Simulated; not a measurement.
# Sc4Re8, r2SCAN: a self-consistent calculation at fixed positions

Program: an electronic-structure code (development build), plane waves with its own PAW datasets. The cell is a known structure type with other elements put in, at an estimated volume. It was generated, and needn't be a real material.

## Input

Lengths are in Å, energies in eV and positions fractional. Keys for the starting density, mixing and convergence are left out.

```yaml
crystal:
  lattice:
    - [5.42797061, 0.0, 0.0]
    - [-2.71398531, 4.70076118, 0.0]
    - [0.0, 0.0, 8.86572017]
  atoms:
    - { symbol: Sc, position: [0.3333, 0.6667, 0.058] }
    - { symbol: Sc, position: [0.6666, 0.3333, 0.558] }
    - { symbol: Sc, position: [0.3333, 0.6667, 0.442] }
    - { symbol: Sc, position: [0.6667, 0.3334, 0.942] }
    - { symbol: Re, position: [0.833, 0.666, 0.25] }
    - { symbol: Re, position: [0.167, 0.833, 0.75] }
    - { symbol: Re, position: [0.334, 0.167, 0.25] }
    - { symbol: Re, position: [0.167, 0.334, 0.75] }
    - { symbol: Re, position: [0.833, 0.167, 0.25] }
    - { symbol: Re, position: [0.666, 0.833, 0.75] }
    - { symbol: Re, position: [0.0, 0.0, 0.0] }
    - { symbol: Re, position: [0.0, 0.0, 0.5] }
kpoints:
  mp_grid: { grid: [4, 4, 2], shift: [0.0, 0.0, 0.5] }
magnetization:
  spin_polarized: false
scf:
  occupations: { method: gaussian, width: 0.1111 }
  lower_state_search: "off"
hamiltonian:
  pseudopotentials: { kind: paw }
  xc: r2scan
basis:
  ecutwfc: 500
```

## Result

- Free energy: -95612.1123 eV per cell, -7967.6760 eV per atom (its zero depends on the PAW datasets)
- Energy extrapolated to zero smearing: -95612.0842 eV per cell
- Valence electrons: 164
- k-points at the start of the run: 10
- Spin: not polarised

Electrons near each atom are the smooth valence density's integral over a sphere (radii in Å: Sc 1.40, Re 1.40). The spheres may overlap, only waves up to 11 Å⁻¹ are summed, and the values aren't ionic charges.

| Atom | Electrons |
|---|---|
| Sc 1 | 9.42 |
| Sc 2 | 9.42 |
| Sc 3 | 9.42 |
| Sc 4 | 9.42 |
| Re 5 | 13.65 |
| Re 6 | 13.65 |
| Re 7 | 13.65 |
| Re 8 | 13.65 |
| Re 9 | 13.65 |
| Re 10 | 13.65 |
| Re 11 | 13.65 |
| Re 12 | 13.65 |

Long-wave Fourier components of the smooth valence density, as its integral over the cell times exp(-iG·r), in electrons:

| h k l | d, Å | Re | Im |
|---|---|---|---|
| 0 1 0 | 4.701 | 17.6 | 0.00 |
| 1 0 0 | 4.701 | 17.6 | 0.00 |
| 1 -1 0 | 4.701 | 17.6 | -0.01 |
| 0 0 2 | 4.433 | -20.3 | 0.00 |
| 0 1 1 | 4.153 | -9.01 | 0.00 |
| 0 1 -1 | 4.153 | 9.00 | 0.00 |
| 1 0 1 | 4.153 | 9.01 | 0.00 |
| 1 0 -1 | 4.153 | -9.00 | 0.00 |
| 1 -1 1 | 4.153 | -9.00 | 0.00 |
| 1 -1 -1 | 4.153 | 9.00 | 0.00 |
| 0 1 2 | 3.225 | -0.90 | 0.00 |
| 0 1 -2 | 3.225 | -0.90 | 0.00 |
| 1 0 2 | 3.225 | -0.90 | 0.00 |
| 1 0 -2 | 3.225 | -0.90 | 0.00 |

This state isn't known to be the ground state.
